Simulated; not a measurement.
# CdCrF6, LDA with spin-orbit coupling: a self-consistent calculation at fixed positions

Program: an electronic-structure code (development build), plane waves with its own PAW datasets. The cell is strained, with displaced atoms. It was generated, and needn't be a real material.

## Input

Lengths are in Å, energies in eV and positions fractional. Keys for the starting density, mixing and convergence are left out.

```yaml
crystal:
  lattice:
    - [2.528147, 4.411361, -0.004274]
    - [-2.513359, 4.402824, -0.007887]
    - [-0.001632, -2.944471, 4.70215]
  atoms:
    - { symbol: Cd, position: [0.53941, 0.494464, 0.507636] }
    - { symbol: Cr, position: [1.3e-05, 0.999807, 0.990444] }
    - { symbol: F, position: [0.21863, 0.628709, 0.781684] }
    - { symbol: F, position: [0.925581, 0.225597, 0.77483] }
    - { symbol: F, position: [0.640766, 0.91618, 0.771383] }
    - { symbol: F, position: [0.770812, 0.375576, 0.21477] }
    - { symbol: F, position: [0.064554, 0.798497, 0.219211] }
    - { symbol: F, position: [0.364378, 0.069478, 0.219583] }
kpoints:
  mp_grid: { grid: [4, 4, 4], shift: [0.5, 0.5, 0.5] }
magnetization:
  noncollinear: true
  spin_orbit: true
scf:
  occupations: { method: cold, width: 0.0705 }
hamiltonian:
  pseudopotentials: { kind: paw_fr }
  xc: lda
basis:
  ecutwfc: 420
```

## Result

- Free energy: -16206.9193 eV per cell, -2025.8649 eV per atom (its zero depends on the PAW datasets)
- Energy extrapolated to zero smearing: -16206.9139 eV per cell
- Valence electrons: 76
- k-points at the start of the run: 32
- Spin: spinor wavefunctions, with every site's spin moment under 0.01 μB

Electrons near each atom are the smooth valence density's integral over a sphere (radii in Å: Cd 1.40, Cr 1.40, F 0.96). The spheres may overlap, only waves up to 11 Å⁻¹ are summed, and the values aren't ionic charges.

| Atom | Electrons |
|---|---|
| Cd 1 | 18.67 |
| Cr 2 | 15.59 |
| F 3 | 6.68 |
| F 4 | 6.72 |
| F 5 | 6.71 |
| F 6 | 6.70 |
| F 7 | 6.68 |
| F 8 | 6.68 |

Long-wave Fourier components of the smooth valence density, as its integral over the cell times exp(-iG·r), in electrons:

| h k l | d, Å | Re | Im |
|---|---|---|---|
| 0 0 1 | 4.698 | 1.75 | 1.56 |
| 1 1 -1 | 4.210 | 0.98 | 2.60 |
| 1 0 0 | 4.185 | 0.69 | 4.42 |
| 0 1 0 | 4.171 | 0.08 | -0.14 |
| 1 1 0 | 3.732 | 28.3 | -3.69 |
| 1 0 -1 | 3.722 | 28.4 | -4.10 |
| 0 1 -1 | 3.718 | 28.0 | 1.64 |
| 1 1 -2 | 2.756 | 20.5 | -2.04 |
| 1 0 1 | 2.746 | 19.4 | -2.96 |
| 0 1 1 | 2.740 | 19.5 | -0.42 |
| 2 1 -1 | 2.542 | 5.04 | -5.14 |
| 1 2 -1 | 2.535 | 5.55 | -0.90 |
| 1 -1 0 | 2.521 | 7.39 | -3.78 |
| 1 1 1 | 2.372 | -6.01 | 2.69 |

A later search on this cell and these settings reached a lower state, so the state above isn't the ground state.
